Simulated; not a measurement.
# Dy2Li2Se4, PBE +U: a self-consistent calculation at fixed positions

Program: an electronic-structure code (development build), plane waves with its own PAW datasets. The cell is a known structure type with other elements put in, at an estimated volume. It was generated, and needn't be a real material.

## Input

Lengths are in Å, energies in eV and positions fractional. Keys for the starting density, mixing and convergence are left out.

```yaml
crystal:
  lattice:
    - [3.94206792, 0.0, 0.0]
    - [-1.97103346, 3.41393223, 0.0]
    - [0.0, -4.55190362, 13.40736693]
  atoms:
    - { symbol: Dy, position: [0.5, 0.0, 0.25], spin: 5.0 }
    - { symbol: Dy, position: [0.5, 0.0, 0.75], spin: -5.0 }
    - { symbol: Li, position: [0.0, 0.0, 0.0] }
    - { symbol: Li, position: [0.0, 0.0, 0.5] }
    - { symbol: Se, position: [0.24146, 0.48292, 0.36219] }
    - { symbol: Se, position: [0.24146, 0.48292, 0.86219] }
    - { symbol: Se, position: [0.75854, 0.51708, 0.13781] }
    - { symbol: Se, position: [0.75854, 0.51708, 0.63781] }
kpoints:
  mp_grid: { grid: [5, 6, 2], shift: [0.0, 0.5, 0.5] }
magnetization:
  spin_polarized: true
scf:
  occupations: { method: methfessel_paxton, width: 0.0145 }
hamiltonian:
  pseudopotentials: { kind: paw }
  xc: pbe
  hubbard:
    projectors: all-electron-ortho-atomic
    sites: [{ species: Dy, l: f, u_eff: 2.41 }]
basis:
  ecutwfc: 420
```

## Result

- Free energy: -43508.1287 eV per cell, -5438.5161 eV per atom (its zero depends on the PAW datasets)
- Energy extrapolated to zero smearing: -43508.1287 eV per cell
- Valence electrons: 110
- k-points at the start of the run: 30 (the crystal's symmetry wasn't imposed)
- Spin: collinear
- Total spin moment of the cell: about 0.0 μB

Electrons near each atom are the smooth valence density's integral over a sphere (radii in Å: Dy 1.40, Li 1.40, Se 1.40). The spheres may overlap, only waves up to 11 Å⁻¹ are summed, and the values aren't ionic charges. The spin moments are the program's own, from other spheres that don't overlap.

| Atom | Electrons | Spin moment, μB |
|---|---|---|
| Dy 1 | 17.92 | 4.91 |
| Dy 2 | 17.92 | -4.91 |
| Li 3 | 2.36 | 0.00 |
| Li 4 | 2.36 | 0.00 |
| Se 5 | 15.22 | 0.01 |
| Se 6 | 15.22 | -0.01 |
| Se 7 | 15.22 | 0.01 |
| Se 8 | 15.22 | -0.01 |

Long-wave Fourier components of the smooth valence density, as its integral over the cell times exp(-iG·r), in electrons:

| h k l | d, Å | Re | Im |
|---|---|---|---|
| 0 0 2 | 6.704 | -39.8 | 0.00 |
| 0 1 -2 | 3.366 | -20.7 | 0.00 |
| 1 0 0 | 3.366 | -20.7 | 0.00 |
| 1 -1 0 | 3.366 | -20.7 | 0.00 |
| 0 0 4 | 3.352 | -13.7 | 0.00 |
| 0 1 0 | 3.233 | -15.6 | 0.00 |
| 1 0 -2 | 3.233 | -15.6 | 0.00 |
| 1 -1 2 | 3.233 | -15.6 | 0.00 |
| 0 1 1 | 2.935 | 0.00 | 0.02 |
| 1 -1 3 | 2.935 | 0.00 | -0.02 |
| 1 0 2 | 2.824 | 68.5 | 0.00 |
| 1 -1 -2 | 2.824 | 68.5 | 0.00 |
| 0 1 -4 | 2.824 | 68.5 | 0.00 |
| 0 1 2 | 2.603 | -8.51 | 0.00 |

This state isn't known to be the ground state. An open f shell has many self-consistent states, and a run often ends in a higher one.
